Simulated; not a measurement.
# Bi2S, BLYP: a self-consistent calculation at fixed positions

Program: an electronic-structure code (development build), plane waves with its own PAW datasets. The cell is a known structure type with other elements put in, at an estimated volume. It was generated, and needn't be a real material.

## Input

Lengths are in Å, energies in eV and positions fractional. Keys for the starting density, mixing and convergence are left out.

```yaml
crystal:
  lattice:
    - [0.0, 3.911986, 3.911986]
    - [3.911986, 0.0, 3.911986]
    - [3.911986, 3.911986, 0.0]
  atoms:
    - { symbol: Bi, position: [0.25, 0.25, 0.25] }
    - { symbol: Bi, position: [0.75, 0.75, 0.75] }
    - { symbol: S, position: [0.0, 0.0, 0.0] }
kpoints:
  mp_grid: { grid: [4, 4, 4], shift: [0.0, 0.0, 0.0] }
magnetization:
  spin_polarized: false
scf:
  occupations: { method: fermi_dirac }
  lower_state_search: "off"
hamiltonian:
  pseudopotentials: { kind: paw }
  xc: blyp
basis:
  ecutwfc: 420
```

## Result

- Free energy: -25755.5910 eV per cell, -8585.1970 eV per atom (its zero depends on the PAW datasets)
- Energy extrapolated to zero smearing: -25755.5082 eV per cell
- Valence electrons: 36
- k-points at the start of the run: 8
- Spin: not polarised

Electrons near each atom are the smooth valence density's integral over a sphere (radii in Å: Bi 1.40, S 1.32). The spheres may overlap, only waves up to 11 Å⁻¹ are summed, and the values aren't ionic charges.

| Atom | Electrons |
|---|---|
| Bi 1 | 12.59 |
| Bi 2 | 12.59 |
| S 3 | 4.96 |

Long-wave Fourier components of the smooth valence density, as its integral over the cell times exp(-iG·r), in electrons:

| h k l | d, Å | Re | Im |
|---|---|---|---|
| 0 1 0 | 4.517 | 4.23 | 0.00 |
| 1 0 0 | 4.517 | 4.23 | 0.00 |
| 0 0 1 | 4.517 | 4.23 | 0.00 |
| 1 1 1 | 4.517 | 4.23 | 0.00 |
| 0 1 1 | 3.912 | -16.1 | 0.00 |
| 1 0 1 | 3.912 | -16.1 | 0.00 |
| 1 1 0 | 3.912 | -16.1 | 0.00 |
| 1 -1 0 | 2.766 | 16.5 | 0.00 |
| 0 1 -1 | 2.766 | 16.5 | 0.00 |
| 1 0 -1 | 2.766 | 16.5 | 0.00 |
| 1 1 2 | 2.766 | 16.5 | 0.00 |
| 1 2 1 | 2.766 | 16.5 | 0.00 |
| 2 1 1 | 2.766 | 16.5 | 0.00 |
| 1 -1 1 | 2.359 | 1.41 | 0.00 |

This state isn't known to be the ground state.
